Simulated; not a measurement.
# Hf2Zn4, r2SCAN: a self-consistent calculation at fixed positions

Program: an electronic-structure code (development build), plane waves with its own PAW datasets. The cell is a crystal's, with a point defect. It was generated, and needn't be a real material.

## Input

Lengths are in Å, energies in eV and positions fractional. Keys for the starting density, mixing and convergence are left out.

```yaml
crystal:
  lattice:
    - [-0.047184, 3.545745, 3.421371]
    - [3.697535, -0.135494, 3.509681]
    - [3.659276, 3.595796, -0.097235]
  atoms:
    - { symbol: Hf, position: [0.999789, 0.018341, 0.984508] }
    - { symbol: Zn, position: [0.257921, 0.236982, 0.247952] }
    - { symbol: Hf, position: [0.644304, 0.625305, 0.634009] }
    - { symbol: Zn, position: [0.116145, 0.646571, 0.622563] }
    - { symbol: Zn, position: [0.637302, 0.6257, 0.117777] }
    - { symbol: Zn, position: [0.64534, 0.123426, 0.622396] }
kpoints:
  mp_grid: { grid: [4, 4, 4], shift: [0.0, 0.0, 0.0] }
magnetization:
  spin_polarized: false
scf:
  occupations: { method: fermi_dirac }
  lower_state_search: "off"
hamiltonian:
  pseudopotentials: { kind: paw }
  xc: r2scan
basis:
  ecutwfc: 500
```

## Result

- Free energy: -44766.7887 eV per cell, -7461.1315 eV per atom (its zero depends on the PAW datasets)
- Energy extrapolated to zero smearing: -44766.6974 eV per cell
- Valence electrons: 100
- k-points at the start of the run: 36
- Spin: not polarised

Electrons near each atom are the smooth valence density's integral over a sphere (radii in Å: Hf 1.40, Zn 1.40). The spheres may overlap, only waves up to 11 Å⁻¹ are summed, and the values aren't ionic charges.

| Atom | Electrons |
|---|---|
| Hf 1 | 23.97 |
| Zn 2 | 11.18 |
| Hf 3 | 24.50 |
| Zn 4 | 11.85 |
| Zn 5 | 11.74 |
| Zn 6 | 11.74 |

Long-wave Fourier components of the smooth valence density, as its integral over the cell times exp(-iG·r), in electrons:

| h k l | d, Å | Re | Im |
|---|---|---|---|
| 0 1 0 | 4.276 | 0.81 | 10.6 |
| 0 0 1 | 4.219 | -0.03 | 14.9 |
| 1 0 0 | 4.135 | 2.25 | 15.3 |
| 1 1 1 | 4.066 | 15.0 | 1.89 |
| 0 1 1 | 3.701 | 7.35 | -11.4 |
| 1 0 1 | 3.634 | 5.15 | -7.57 |
| 1 1 0 | 3.511 | 8.49 | -12.4 |
| 1 -1 0 | 2.624 | 31.3 | -2.06 |
| 0 1 -1 | 2.593 | 30.6 | -2.62 |
| 1 1 2 | 2.563 | 15.8 | 4.25 |
| 1 0 -1 | 2.551 | 30.6 | -3.42 |
| 1 2 1 | 2.543 | 15.3 | 0.62 |
| 2 1 1 | 2.462 | 15.4 | 1.69 |
| 0 2 1 | 2.240 | 28.6 | 17.6 |

This state isn't known to be the ground state.
